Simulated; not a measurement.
# O4Cl2Cd2Bi2, HSE06: a self-consistent calculation at fixed positions

Program: an electronic-structure code (development build), plane waves with its own PAW datasets. The cell is strained, with displaced atoms. It was generated, and needn't be a real material.

## Input

Lengths are in Å, energies in eV and positions fractional. Keys for the starting density, mixing and convergence are left out.

```yaml
crystal:
  lattice:
    - [7.760737, -0.028293, 0.013876]
    - [-0.015436, 4.258689, -0.007607]
    - [-1.227804, -0.006394, 6.105389]
  atoms:
    - { symbol: O, position: [0.828925, 0.278788, 0.521792] }
    - { symbol: O, position: [0.128886, 0.766846, 0.461181] }
    - { symbol: O, position: [0.403558, 0.28341, 0.534299] }
    - { symbol: O, position: [0.601922, 0.761585, 0.419958] }
    - { symbol: Cl, position: [0.800023, 0.774822, 0.02203] }
    - { symbol: Cl, position: [0.229786, 0.284106, 0.955644] }
    - { symbol: Cd, position: [0.902822, 0.742637, 0.684988] }
    - { symbol: Cd, position: [0.09862, 0.248501, 0.343025] }
    - { symbol: Bi, position: [0.568532, 0.215532, 0.314417] }
    - { symbol: Bi, position: [0.407397, 0.728171, 0.690027] }
kpoints:
  mp_grid: { grid: [1, 3, 2], shift: [0, 0, 0] }
magnetization:
  spin_polarized: false
scf:
  occupations: { method: fermi_dirac }
hamiltonian:
  pseudopotentials: { kind: paw }
  xc: hse06
basis:
  ecutwfc: 420
```

## Result

The hybrid ran on the mesh above. Its free energy and density were then corrected to a 3×4×3 mesh, by adding the change that a PBE run showed between the two meshes.

- Free energy: -45746.0474 eV per cell, -4574.6047 eV per atom (its zero depends on the PAW datasets)
- Valence electrons: 108
- k-points at the start of the run: 4
- Spin: not polarised

Electrons near each atom are the smooth valence density's integral over a sphere (radii in Å: O 0.95, Cl 1.28, Cd 1.40, Bi 1.40). The spheres may overlap, only waves up to 11 Å⁻¹ are summed, and the values aren't ionic charges.

| Atom | Electrons |
|---|---|
| O 1 | 5.60 |
| O 2 | 5.58 |
| O 3 | 5.75 |
| O 4 | 5.69 |
| Cl 5 | 6.24 |
| Cl 6 | 6.22 |
| Cd 7 | 18.57 |
| Cd 8 | 18.51 |
| Bi 9 | 12.92 |
| Bi 10 | 12.57 |

Long-wave Fourier components of the smooth valence density, as its integral over the cell times exp(-iG·r), in electrons:

| h k l | d, Å | Re | Im |
|---|---|---|---|
| 1 0 0 | 7.611 | 7.44 | -0.92 |
| 0 0 1 | 6.107 | -36.3 | 0.24 |
| 1 0 -1 | 5.295 | 2.85 | -1.46 |
| 1 0 1 | 4.365 | -5.77 | 3.54 |
| 0 1 0 | 4.259 | -1.18 | 0.30 |
| 2 0 0 | 3.805 | 12.2 | 2.09 |
| 1 -1 0 | 3.729 | 14.2 | -0.31 |
| 1 1 0 | 3.704 | -15.5 | 4.91 |
| 2 0 -1 | 3.557 | 27.2 | 6.49 |
| 0 1 -1 | 3.499 | 35.9 | 7.57 |
| 0 1 1 | 3.487 | -34.3 | -1.48 |
| 1 -1 -1 | 3.322 | -3.01 | -0.81 |
| 1 1 -1 | 3.315 | 2.63 | -0.16 |
| 1 -1 1 | 3.059 | 12.6 | 1.85 |

This state isn't known to be the ground state.
